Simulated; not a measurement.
# Rh4Nd2, PBE: a self-consistent calculation at fixed positions

Program: an electronic-structure code (development build), plane waves with its own PAW datasets. The cell is a known structure type with other elements put in, then strained and with its atoms displaced. It was generated, and needn't be a real material.

## Input

Lengths are in Å, energies in eV and positions fractional. Keys for the starting density, mixing and convergence are left out.

```yaml
crystal:
  lattice:
    - [-0.081365, 3.689428, 3.928045]
    - [3.808026, -0.162305, 4.008986]
    - [3.722213, 3.684556, -0.076493]
  atoms:
    - { symbol: Rh, position: [0.626927, 0.626406, 0.612979] }
    - { symbol: Rh, position: [0.133288, 0.629746, 0.615455] }
    - { symbol: Rh, position: [0.615588, 0.633733, 0.1304] }
    - { symbol: Rh, position: [0.613725, 0.122383, 0.638831] }
    - { symbol: Nd, position: [0.995746, 0.000238, 0.99794] }
    - { symbol: Nd, position: [0.248466, 0.247146, 0.251422] }
kpoints:
  mp_grid: { grid: [4, 4, 4], shift: [0.0, 0.0, 0.0] }
magnetization:
  spin_polarized: false
scf:
  occupations: { method: fermi_dirac }
  lower_state_search: "off"
hamiltonian:
  pseudopotentials: { kind: paw }
  xc: pbe
basis:
  ecutwfc: 420
```

## Result

- Free energy: -40274.3900 eV per cell, -6712.3983 eV per atom (its zero depends on the PAW datasets)
- Energy extrapolated to zero smearing: -40273.8496 eV per cell
- Valence electrons: 96
- k-points at the start of the run: 36
- Spin: not polarised

Electrons near each atom are the smooth valence density's integral over a sphere (radii in Å: Rh 1.40, Nd 1.40). The spheres may overlap, only waves up to 11 Å⁻¹ are summed, and the values aren't ionic charges.

| Atom | Electrons |
|---|---|
| Rh 1 | 16.28 |
| Rh 2 | 16.25 |
| Rh 3 | 16.27 |
| Rh 4 | 16.23 |
| Nd 5 | 11.60 |
| Nd 6 | 11.60 |

Long-wave Fourier components of the smooth valence density, as the integral over the cell of the density times exp(-iG·r), in electrons:

| h k l | d, Å | Re | Im |
|---|---|---|---|
| 0 1 0 | 4.581 | -8.52 | 10.8 |
| 1 0 0 | 4.458 | -11.3 | 8.34 |
| 0 0 1 | 4.440 | -10.6 | 9.01 |
| 1 1 1 | 4.327 | -10.9 | -8.36 |
| 1 1 0 | 4.004 | -0.29 | -0.10 |
| 0 1 1 | 3.803 | 3.24 | -0.03 |
| 1 0 1 | 3.763 | 0.16 | 0.35 |
| 0 1 -1 | 2.799 | 11.8 | -2.51 |
| 1 0 -1 | 2.758 | 11.5 | 1.06 |
| 1 2 1 | 2.757 | 11.5 | -1.55 |
| 1 -1 0 | 2.736 | 11.3 | 0.88 |
| 2 1 1 | 2.688 | 11.1 | 1.80 |
| 1 1 2 | 2.618 | 10.7 | -0.76 |
| 1 2 0 | 2.427 | 15.9 | 17.9 |

This state isn't known to be the ground state. Spin polarisation was switched off, and a magnetic state may lie much lower.
